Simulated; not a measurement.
# Nd4Ge6Li4, a composed functional: a self-consistent calculation at fixed positions

Program: an electronic-structure code (development build), plane waves with its own PAW datasets. The cell matches entry 4328550 of the Crystallography Open Database, at 1.029 times its volume per atom.

## Input

Lengths are in Å, energies in eV and positions fractional. Keys for the starting density, mixing and convergence are left out.

```yaml
crystal:
  lattice:
    - [4.464809, 0.0, 0.0]
    - [2.232405, -9.418888, 0.0]
    - [0.0, 0.0, -6.956892]
  atoms:
    - { symbol: Nd, position: [0.44815, 0.1037, 0.75] }
    - { symbol: Nd, position: [0.55185, 0.8963, 0.25] }
    - { symbol: Nd, position: [0.65822, 0.68356, 0.75] }
    - { symbol: Nd, position: [0.34178, 0.31644, 0.25] }
    - { symbol: Ge, position: [0.06152, 0.87696, 0.93213] }
    - { symbol: Ge, position: [0.93848, 0.12304, 0.43213] }
    - { symbol: Ge, position: [0.93848, 0.12304, 0.06787] }
    - { symbol: Ge, position: [0.06152, 0.87696, 0.56787] }
    - { symbol: Ge, position: [0.28004, 0.43992, 0.75] }
    - { symbol: Ge, position: [0.71996, 0.56008, 0.25] }
    - { symbol: Li, position: [0.1904, 0.6192, 0.4395] }
    - { symbol: Li, position: [0.8096, 0.3808, 0.9395] }
    - { symbol: Li, position: [0.8096, 0.3808, 0.5605] }
    - { symbol: Li, position: [0.1904, 0.6192, 0.0605] }
kpoints:
  mp_grid: { grid: [4, 2, 3], shift: [0.5, 0.5, 0.0] }
magnetization:
  spin_polarized: false
scf:
  occupations: { method: fermi_dirac, width: 0.0939 }
hamiltonian:
  pseudopotentials: { kind: paw }
  xc: { exchange: r2scan, correlation: pbe }
basis:
  ecutwfc: 500
```

## Result

- Free energy: -56010.8177 eV per cell, -4000.7727 eV per atom (its zero depends on the PAW datasets)
- Energy extrapolated to zero smearing: -56010.1435 eV per cell
- Valence electrons: 152
- k-points at the start of the run: 12 (the crystal's symmetry wasn't imposed)
- Spin: not polarised

Electrons near each atom are the smooth valence density's integral over a sphere (radii in Å: Nd 1.40, Ge 1.40, Li 1.40). The spheres may overlap, only waves up to 11 Å⁻¹ are summed, and the values aren't ionic charges.

| Atom | Electrons |
|---|---|
| Nd 1 | 11.50 |
| Nd 2 | 11.50 |
| Nd 3 | 11.53 |
| Nd 4 | 11.53 |
| Ge 5 | 13.12 |
| Ge 6 | 13.12 |
| Ge 7 | 13.12 |
| Ge 8 | 13.12 |
| Ge 9 | 13.00 |
| Ge 10 | 13.00 |
| Li 11 | 2.89 |
| Li 12 | 2.89 |
| Li 13 | 2.89 |
| Li 14 | 2.89 |

Long-wave Fourier components of the smooth valence density, as its integral over the cell times exp(-iG·r), in electrons:

| h k l | d, Å | Re | Im |
|---|---|---|---|
| 0 1 0 | 9.419 | 15.0 | 0.00 |
| 0 1 1 | 5.596 | -9.24 | 0.00 |
| 0 1 -1 | 5.596 | 9.24 | 0.00 |
| 0 2 0 | 4.709 | 11.1 | 0.00 |
| 1 1 0 | 4.345 | 13.7 | 0.00 |
| 1 0 0 | 4.345 | 13.7 | 0.00 |
| 0 2 1 | 3.900 | -7.72 | 0.00 |
| 0 2 -1 | 3.900 | 7.72 | 0.00 |
| 1 1 1 | 3.685 | -16.8 | 0.00 |
| 1 1 -1 | 3.685 | 16.8 | 0.00 |
| 1 0 1 | 3.685 | 16.8 | 0.00 |
| 1 0 -1 | 3.685 | -16.8 | 0.00 |
| 1 2 0 | 3.639 | 28.0 | 0.00 |
| 1 -1 0 | 3.639 | 28.0 | 0.00 |

This state isn't known to be the ground state.
